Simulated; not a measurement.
# Cr6Ga2, a composed functional: a self-consistent calculation at fixed positions

Program: an electronic-structure code (development build), plane waves with its own PAW datasets. The cell is strained, with displaced atoms. It was generated, and needn't be a real material.

## Input

Lengths are in Å, energies in eV and positions fractional. Keys for the starting density, mixing and convergence are left out.

```yaml
crystal:
  lattice:
    - [4.638576, 0.118917, 0.074097]
    - [0.118917, 4.801929, -0.098104]
    - [0.074097, -0.098104, 4.756476]
  atoms:
    - { symbol: Cr, position: [0.248358, 0.982327, 0.521554] }
    - { symbol: Cr, position: [0.535089, 0.750797, 0.992917] }
    - { symbol: Cr, position: [0.740306, 0.050255, 0.488325] }
    - { symbol: Cr, position: [0.540675, 0.216994, 0.95407] }
    - { symbol: Cr, position: [0.025429, 0.52231, 0.724438] }
    - { symbol: Cr, position: [0.962843, 0.502816, 0.245896] }
    - { symbol: Ga, position: [0.01987, 0.931215, 0.991119] }
    - { symbol: Ga, position: [0.555944, 0.441702, 0.513704] }
kpoints:
  mp_grid: { grid: [4, 4, 4], shift: [0.5, 0.0, 0.5] }
magnetization:
  spin_polarized: false
scf:
  occupations: { method: fermi_dirac, width: 0.0764 }
  lower_state_search: "off"
hamiltonian:
  pseudopotentials: { kind: paw }
  xc: { exchange: { slater: 0.11, pbe: 0.89 }, correlation: pbesol }
basis:
  ecutwfc: 420
```

## Result

- Free energy: -27787.9108 eV per cell, -3473.4888 eV per atom (its zero depends on the PAW datasets)
- Energy extrapolated to zero smearing: -27787.8419 eV per cell
- Valence electrons: 110
- k-points at the start of the run: 32
- Spin: not polarised

Electrons near each atom are the smooth valence density's integral over a sphere (radii in Å: Cr 1.40, Ga 1.40). The spheres may overlap, only waves up to 11 Å⁻¹ are summed, and the values aren't ionic charges.

| Atom | Electrons |
|---|---|
| Cr 1 | 13.60 |
| Cr 2 | 13.68 |
| Cr 3 | 14.03 |
| Cr 4 | 13.68 |
| Cr 5 | 13.73 |
| Cr 6 | 13.68 |
| Ga 7 | 12.69 |
| Ga 8 | 13.02 |

Long-wave Fourier components of the smooth valence density, as its integral over the cell times exp(-iG·r), in electrons:

| h k l | d, Å | Re | Im |
|---|---|---|---|
| 0 1 0 | 4.794 | 1.68 | 0.42 |
| 0 0 1 | 4.752 | -1.93 | 6.05 |
| 1 0 0 | 4.632 | 0.19 | 8.80 |
| 0 1 -1 | 3.448 | 0.77 | 8.89 |
| 1 1 0 | 3.420 | 1.33 | 3.95 |
| 1 0 1 | 3.373 | 3.59 | -3.02 |
| 0 1 1 | 3.306 | 2.52 | 11.1 |
| 1 0 -1 | 3.263 | -6.29 | 3.72 |
| 1 -1 0 | 3.249 | -11.3 | -13.5 |
| 1 1 -1 | 2.783 | 0.85 | 0.50 |
| 1 1 1 | 2.768 | -9.18 | 3.55 |
| 1 -1 1 | 2.749 | 6.36 | 2.44 |
| 1 -1 -1 | 2.619 | 2.18 | 2.63 |
| 0 2 0 | 2.397 | 25.4 | 2.76 |

This state isn't known to be the ground state.
